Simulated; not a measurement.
# Co2ScSn, a composed functional: a self-consistent calculation at fixed positions

Program: an electronic-structure code (development build), plane waves with its own PAW datasets. The cell matches entry 1524743 of the Crystallography Open Database, at 1.037 times its volume per atom.

## Input

Lengths are in Å, energies in eV and positions fractional. Keys for the starting density, mixing and convergence are left out.

```yaml
crystal:
  lattice:
    - [0.0, 3.131755, 3.131755]
    - [3.131755, 0.0, 3.131755]
    - [3.131755, 3.131755, 0.0]
  atoms:
    - { symbol: Co, position: [0.25, 0.25, 0.25] }
    - { symbol: Co, position: [0.75, 0.75, 0.75] }
    - { symbol: Sc, position: [0.5, 0.5, 0.5] }
    - { symbol: Sn, position: [0.0, 0.0, 0.0] }
kpoints:
  mp_grid: { grid: [3, 3, 3], shift: [0, 0, 0] }
magnetization:
  spin_polarized: false
scf:
  occupations: { method: cold, width: 0.0186 }
hamiltonian:
  pseudopotentials: { kind: paw }
  xc: { exchange: pbe, correlation: pbe, exx: { coeff: 0.142 } }
basis:
  ecutwfc: 420
```

## Result

The hybrid ran on the mesh above. Its free energy and density were then corrected to a 5×5×5 mesh, by adding the change that a PBE run showed between the two meshes.

- Free energy: -18412.9314 eV per cell, -4603.2328 eV per atom (its zero depends on the PAW datasets)
- Valence electrons: 59
- k-points at the start of the run: 4
- Spin: not polarised

Electrons near each atom are the smooth valence density's integral over a sphere (radii in Å: Co 1.39, Sc 1.40, Sn 1.40). The spheres may overlap, only waves up to 11 Å⁻¹ are summed, and the values aren't ionic charges.

| Atom | Electrons |
|---|---|
| Co 1 | 16.82 |
| Co 2 | 16.82 |
| Sc 3 | 9.71 |
| Sn 4 | 12.44 |

Long-wave Fourier components of the smooth valence density, as its integral over the cell times exp(-iG·r), in electrons:

| h k l | d, Å | Re | Im |
|---|---|---|---|
| 0 0 1 | 3.616 | 2.12 | 0.00 |
| 0 1 0 | 3.616 | 2.12 | 0.00 |
| 1 0 0 | 3.616 | 2.12 | 0.00 |
| 1 1 1 | 3.616 | 2.12 | 0.00 |
| 0 1 1 | 3.132 | -10.9 | 0.00 |
| 1 0 1 | 3.132 | -10.9 | 0.00 |
| 1 1 0 | 3.132 | -10.9 | 0.00 |
| 0 1 -1 | 2.215 | 31.3 | 0.00 |
| 1 0 -1 | 2.215 | 31.3 | 0.00 |
| 1 1 2 | 2.215 | 31.3 | 0.00 |
| 1 2 1 | 2.215 | 31.3 | 0.00 |
| 1 -1 0 | 2.215 | 31.3 | 0.00 |
| 2 1 1 | 2.215 | 31.3 | 0.00 |
| 0 1 2 | 1.889 | 1.09 | 0.00 |

This state isn't known to be the ground state.
